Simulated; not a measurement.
# Tb2Ru6, PBE: a self-consistent calculation at fixed positions

Program: an electronic-structure code (development build), plane waves with its own PAW datasets. The cell is a known structure type with other elements put in, then strained and with its atoms displaced. It was generated, and needn't be a real material.

## Input

Lengths are in Å, energies in eV and positions fractional. Keys for the starting density, mixing and convergence are left out.

```yaml
crystal:
  lattice:
    - [5.846129, -0.036538, -0.024595]
    - [-2.954707, 5.112797, 0.034073]
    - [-0.019738, 0.020179, 4.726857]
  atoms:
    - { symbol: Tb, position: [0.36537, 0.664865, 0.242196] }
    - { symbol: Tb, position: [0.691066, 0.34354, 0.747778] }
    - { symbol: Ru, position: [0.853003, 0.692819, 0.248298] }
    - { symbol: Ru, position: [0.150174, 0.808127, 0.752948] }
    - { symbol: Ru, position: [0.303091, 0.15357, 0.265456] }
    - { symbol: Ru, position: [0.164029, 0.33621, 0.736283] }
    - { symbol: Ru, position: [0.888118, 0.203147, 0.24847] }
    - { symbol: Ru, position: [0.670525, 0.847734, 0.729538] }
kpoints:
  mp_grid: { grid: [4, 4, 4], shift: [0.0, 0.5, 0.0] }
magnetization:
  spin_polarized: false
scf:
  occupations: { method: fermi_dirac }
  lower_state_search: "off"
hamiltonian:
  pseudopotentials: { kind: paw }
  xc: pbe
basis:
  ecutwfc: 420
```

## Result

- Free energy: -55147.7127 eV per cell, -6893.4641 eV per atom (its zero depends on the PAW datasets)
- Energy extrapolated to zero smearing: -55146.9846 eV per cell
- Valence electrons: 134
- k-points at the start of the run: 32
- Spin: not polarised

Electrons near each atom are the smooth valence density's integral over a sphere (radii in Å: Tb 1.40, Ru 1.40). The spheres may overlap, only waves up to 11 Å⁻¹ are summed, and the values aren't ionic charges.

| Atom | Electrons |
|---|---|
| Tb 1 | 17.20 |
| Tb 2 | 17.14 |
| Ru 3 | 15.04 |
| Ru 4 | 15.01 |
| Ru 5 | 15.02 |
| Ru 6 | 15.07 |
| Ru 7 | 15.09 |
| Ru 8 | 15.01 |

Long-wave Fourier components of the smooth valence density, as its integral over the cell times exp(-iG·r), in electrons:

| h k l | d, Å | Re | Im |
|---|---|---|---|
| 1 -1 0 | 5.098 | 0.73 | 4.88 |
| 0 1 0 | 5.094 | -4.38 | 1.14 |
| 1 0 0 | 5.043 | 6.03 | -0.98 |
| 0 0 1 | 4.727 | -3.00 | -0.06 |
| 1 -1 -1 | 3.486 | -6.64 | 6.87 |
| 0 1 1 | 3.480 | 1.97 | -0.14 |
| 1 0 -1 | 3.454 | 8.06 | 0.57 |
| 0 1 -1 | 3.450 | -4.11 | 2.97 |
| 1 -1 1 | 3.446 | 2.93 | -8.12 |
| 1 0 1 | 3.444 | -7.15 | -0.71 |
| 1 -2 0 | 2.952 | 4.10 | -2.63 |
| 2 -1 0 | 2.923 | 4.02 | -7.08 |
| 1 1 0 | 2.921 | 2.44 | -6.07 |
| 2 -2 0 | 2.549 | -35.8 | 3.20 |

This state isn't known to be the ground state.
